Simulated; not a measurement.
# Ni2Co4S8, RPBE: a self-consistent calculation at fixed positions

Program: an electronic-structure code (development build), plane waves with its own PAW datasets. The cell is a known structure type with other elements put in, at an estimated volume. It was generated, and needn't be a real material.

## Input

Lengths are in Å, energies in eV and positions fractional. Keys for the starting density, mixing and convergence are left out.

```yaml
crystal:
  lattice:
    - [0.0, 4.752351, 4.752351]
    - [4.752351, 0.0, 4.752351]
    - [4.752351, 4.752351, 0.0]
  atoms:
    - { symbol: Ni, position: [0.125, 0.125, 0.125] }
    - { symbol: Ni, position: [0.875, 0.875, 0.875] }
    - { symbol: Co, position: [0.5, 0.5, 0.5] }
    - { symbol: Co, position: [0.0, 0.5, 0.5] }
    - { symbol: Co, position: [0.5, 0.5, 0.0] }
    - { symbol: Co, position: [0.5, 0.0, 0.5] }
    - { symbol: S, position: [0.263, 0.263, 0.263] }
    - { symbol: S, position: [0.289, 0.737, 0.737] }
    - { symbol: S, position: [0.263, 0.263, 0.711] }
    - { symbol: S, position: [0.737, 0.289, 0.737] }
    - { symbol: S, position: [0.711, 0.263, 0.263] }
    - { symbol: S, position: [0.737, 0.737, 0.737] }
    - { symbol: S, position: [0.263, 0.711, 0.263] }
    - { symbol: S, position: [0.737, 0.737, 0.289] }
kpoints:
  mp_grid: { grid: [4, 4, 4], shift: [0.0, 0.0, 0.0] }
magnetization:
  spin_polarized: false
scf:
  occupations: { method: fermi_dirac }
  lower_state_search: "off"
hamiltonian:
  pseudopotentials: { kind: paw }
  xc: rpbe
basis:
  ecutwfc: 420
```

## Result

- Free energy: -39463.6117 eV per cell, -2818.8294 eV per atom (its zero depends on the PAW datasets)
- Energy extrapolated to zero smearing: -39463.4567 eV per cell
- Valence electrons: 152
- k-points at the start of the run: 8
- Spin: not polarised

Electrons near each atom are the smooth valence density's integral over a sphere (radii in Å: Ni 1.38, Co 1.39, S 1.32). The spheres may overlap, only waves up to 11 Å⁻¹ are summed, and the values aren't ionic charges.

| Atom | Electrons |
|---|---|
| Ni 1 | 17.66 |
| Ni 2 | 17.66 |
| Co 3 | 17.29 |
| Co 4 | 17.29 |
| Co 5 | 17.29 |
| Co 6 | 17.29 |
| S 7 | 5.48 |
| S 8 | 5.48 |
| S 9 | 5.48 |
| S 10 | 5.48 |
| S 11 | 5.48 |
| S 12 | 5.48 |
| S 13 | 5.48 |
| S 14 | 5.48 |

Long-wave Fourier components of the smooth valence density, as its integral over the cell times exp(-iG·r), in electrons:

| h k l | d, Å | Re | Im |
|---|---|---|---|
| 0 0 1 | 5.487 | -12.1 | 0.00 |
| 0 1 0 | 5.487 | -12.1 | 0.00 |
| 1 0 0 | 5.487 | -12.1 | 0.00 |
| 1 1 1 | 5.487 | 12.1 | 0.00 |
| 0 1 -1 | 3.360 | 29.1 | 0.00 |
| 1 0 -1 | 3.360 | 29.1 | 0.00 |
| 1 1 2 | 3.360 | -29.1 | 0.00 |
| 1 2 1 | 3.360 | -29.1 | 0.00 |
| 1 -1 0 | 3.360 | 29.1 | 0.00 |
| 2 1 1 | 3.360 | -29.1 | 0.00 |
| 0 1 2 | 2.866 | -42.6 | 0.00 |
| 0 2 1 | 2.866 | -42.6 | 0.00 |
| 1 0 2 | 2.866 | -42.6 | 0.00 |
| 1 1 -1 | 2.866 | 42.6 | 0.00 |

This state isn't known to be the ground state.
